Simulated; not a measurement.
# HgV3Rb4Br12, r2SCAN: a self-consistent calculation at fixed positions

Program: an electronic-structure code (development build), plane waves with its own PAW datasets. The cell is a crystal's, with a point defect. It was generated, and needn't be a real material.

## Input

Lengths are in Å, energies in eV and positions fractional. Keys for the starting density, mixing and convergence are left out.

```yaml
crystal:
  lattice:
    - [7.501209, 0.081854, -0.019336]
    - [-3.679717, 6.439192, 0.071612]
    - [-0.032783, 0.121271, 12.733204]
  atoms:
    - { symbol: Hg, position: [0.999396, 0.985892, 0.990118] }
    - { symbol: V, position: [0.994745, 0.00721, 0.495742], spin: 2.0 }
    - { symbol: V, position: [0.008535, 0.011429, 0.253123], spin: 2.0 }
    - { symbol: V, position: [0.029055, 0.057859, 0.731634], spin: 2.0 }
    - { symbol: Rb, position: [0.344476, 0.688416, 0.383733] }
    - { symbol: Rb, position: [0.342023, 0.649352, 0.855991] }
    - { symbol: Rb, position: [0.64022, 0.339999, 0.110321] }
    - { symbol: Rb, position: [0.654817, 0.349516, 0.641538] }
    - { symbol: Br, position: [0.135274, 0.313302, 0.130064] }
    - { symbol: Br, position: [0.177479, 0.326802, 0.601382] }
    - { symbol: Br, position: [0.874972, 0.186599, 0.385604] }
    - { symbol: Br, position: [0.873729, 0.180709, 0.892547] }
    - { symbol: Br, position: [0.662349, 0.835282, 0.112883] }
    - { symbol: Br, position: [0.687472, 0.837022, 0.649053] }
    - { symbol: Br, position: [0.830072, 0.66686, 0.375652] }
    - { symbol: Br, position: [0.801562, 0.644717, 0.862474] }
    - { symbol: Br, position: [0.156906, 0.830623, 0.119934] }
    - { symbol: Br, position: [0.121392, 0.828957, 0.626445] }
    - { symbol: Br, position: [0.277667, 0.129988, 0.380246] }
    - { symbol: Br, position: [0.335023, 0.194508, 0.885367] }
kpoints:
  mp_grid: { grid: [3, 3, 2], shift: [0.0, 0.5, 0.0] }
magnetization:
  spin_polarized: true
scf:
  occupations: { method: fermi_dirac }
hamiltonian:
  pseudopotentials: { kind: paw }
  xc: r2scan
basis:
  ecutwfc: 500
```

## Result

- Free energy: -69231.9675 eV per cell, -3461.5984 eV per atom (its zero depends on the PAW datasets)
- Energy extrapolated to zero smearing: -69231.9674 eV per cell
- Valence electrons: 179
- k-points at the start of the run: 10
- Spin: collinear
- Total spin moment of the cell: about 3.0 μB

Electrons near each atom are the smooth valence density's integral over a sphere (radii in Å: Hg 1.40, V 1.40, Rb 1.40, Br 1.40). The spheres may overlap, only waves up to 11 Å⁻¹ are summed, and the values aren't ionic charges. The spin moments are the program's own, from other spheres that don't overlap.

| Atom | Electrons | Spin moment, μB |
|---|---|---|
| Hg 1 | 18.73 | 0.01 |
| V 2 | 12.26 | -2.27 |
| V 3 | 12.00 | 2.37 |
| V 4 | 11.99 | 2.35 |
| Rb 5 | 7.43 | 0.00 |
| Rb 6 | 7.44 | 0.00 |
| Rb 7 | 7.43 | 0.00 |
| Rb 8 | 7.44 | 0.00 |
| Br 9 | 6.19 | 0.01 |
| Br 10 | 6.27 | 0.02 |
| Br 11 | 6.24 | -0.01 |
| Br 12 | 6.25 | 0.00 |
| Br 13 | 6.13 | -0.01 |
| Br 14 | 6.18 | 0.00 |
| Br 15 | 6.14 | 0.00 |
| Br 16 | 6.13 | -0.01 |
| Br 17 | 6.15 | -0.01 |
| Br 18 | 6.21 | 0.00 |
| Br 19 | 6.32 | 0.00 |
| Br 20 | 6.18 | 0.00 |

Long-wave Fourier components of the smooth valence density, as its integral over the cell times exp(-iG·r), in electrons:

| h k l | d, Å | Re | Im |
|---|---|---|---|
| 0 0 1 | 12.731 | 5.69 | 3.22 |
| 1 0 0 | 6.553 | 53.1 | -2.64 |
| 0 1 0 | 6.478 | 47.1 | -4.25 |
| 1 -1 0 | 6.430 | 57.9 | 1.61 |
| 0 0 2 | 6.366 | 8.38 | 0.94 |
| 1 0 1 | 5.838 | -0.55 | 0.36 |
| 0 1 1 | 5.819 | 5.67 | -3.69 |
| 1 0 -1 | 5.815 | 2.57 | 4.98 |
| 1 -1 -1 | 5.772 | 4.99 | -5.20 |
| 0 1 -1 | 5.729 | 0.99 | 3.62 |
| 1 -1 1 | 5.707 | 3.29 | 0.90 |
| 0 1 2 | 4.585 | 3.43 | -0.02 |
| 1 0 2 | 4.577 | 13.2 | 2.37 |
| 1 -1 -2 | 4.556 | 13.0 | -2.00 |

This state isn't known to be the ground state.
